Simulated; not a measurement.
# W2K2Br6, r2SCAN: a self-consistent calculation at fixed positions

Program: an electronic-structure code (development build), plane waves with its own PAW datasets. The cell is a known structure type with other elements put in, at an estimated volume. It was generated, and needn't be a real material.

## Input

Lengths are in Å, energies in eV and positions fractional. Keys for the starting density, mixing and convergence are left out.

```yaml
crystal:
  lattice:
    - [7.346592, 0.0, 0.0]
    - [-3.673296, 6.362339, 0.0]
    - [0.0, 0.0, 6.227943]
  atoms:
    - { symbol: W, position: [0.0, 0.0, 0.0] }
    - { symbol: W, position: [0.0, 0.0, 0.5] }
    - { symbol: K, position: [0.3333, 0.6667, 0.75] }
    - { symbol: K, position: [0.6666, 0.3333, 0.25] }
    - { symbol: Br, position: [0.1666, 0.3332, 0.25] }
    - { symbol: Br, position: [0.8334, 0.1666, 0.75] }
    - { symbol: Br, position: [0.6668, 0.8334, 0.25] }
    - { symbol: Br, position: [0.8334, 0.6668, 0.75] }
    - { symbol: Br, position: [0.1666, 0.8334, 0.25] }
    - { symbol: Br, position: [0.3332, 0.1666, 0.75] }
kpoints:
  mp_grid: { grid: [3, 3, 3], shift: [0.0, 0.0, 0.0] }
magnetization:
  spin_polarized: false
scf:
  occupations: { method: fermi_dirac }
  lower_state_search: "off"
hamiltonian:
  pseudopotentials: { kind: paw }
  xc: r2scan
basis:
  ecutwfc: 500
```

## Result

- Free energy: -40642.3328 eV per cell, -4064.2333 eV per atom (its zero depends on the PAW datasets)
- Energy extrapolated to zero smearing: -40642.1385 eV per cell
- Valence electrons: 88
- k-points at the start of the run: 8
- Spin: not polarised

Electrons near each atom are the smooth valence density's integral over a sphere (radii in Å: W 1.40, K 1.40, Br 1.40). The spheres may overlap, only waves up to 11 Å⁻¹ are summed, and the values aren't ionic charges.

| Atom | Electrons |
|---|---|
| W 1 | 12.36 |
| W 2 | 12.36 |
| K 3 | 7.78 |
| K 4 | 7.78 |
| Br 5 | 6.19 |
| Br 6 | 6.20 |
| Br 7 | 6.20 |
| Br 8 | 6.19 |
| Br 9 | 6.20 |
| Br 10 | 6.20 |

Long-wave Fourier components of the smooth valence density, as its integral over the cell times exp(-iG·r), in electrons:

| h k l | d, Å | Re | Im |
|---|---|---|---|
| 0 1 0 | 6.362 | 22.1 | 0.00 |
| 1 0 0 | 6.362 | 22.1 | 0.00 |
| 1 -1 0 | 6.362 | 22.1 | 0.00 |
| 0 1 1 | 4.451 | -3.17 | 0.00 |
| 0 1 -1 | 4.451 | 3.17 | 0.00 |
| 1 0 1 | 4.451 | 3.17 | 0.00 |
| 1 0 -1 | 4.451 | -3.17 | 0.00 |
| 1 -1 1 | 4.451 | -3.17 | 0.00 |
| 1 -1 -1 | 4.451 | 3.17 | 0.00 |
| 1 1 0 | 3.673 | 21.6 | 0.00 |
| 1 -2 0 | 3.673 | 21.6 | 0.00 |
| 2 -1 0 | 3.673 | 21.6 | 0.01 |
| 0 2 0 | 3.181 | 0.94 | 0.00 |
| 2 0 0 | 3.181 | 0.95 | 0.00 |

This state isn't known to be the ground state.
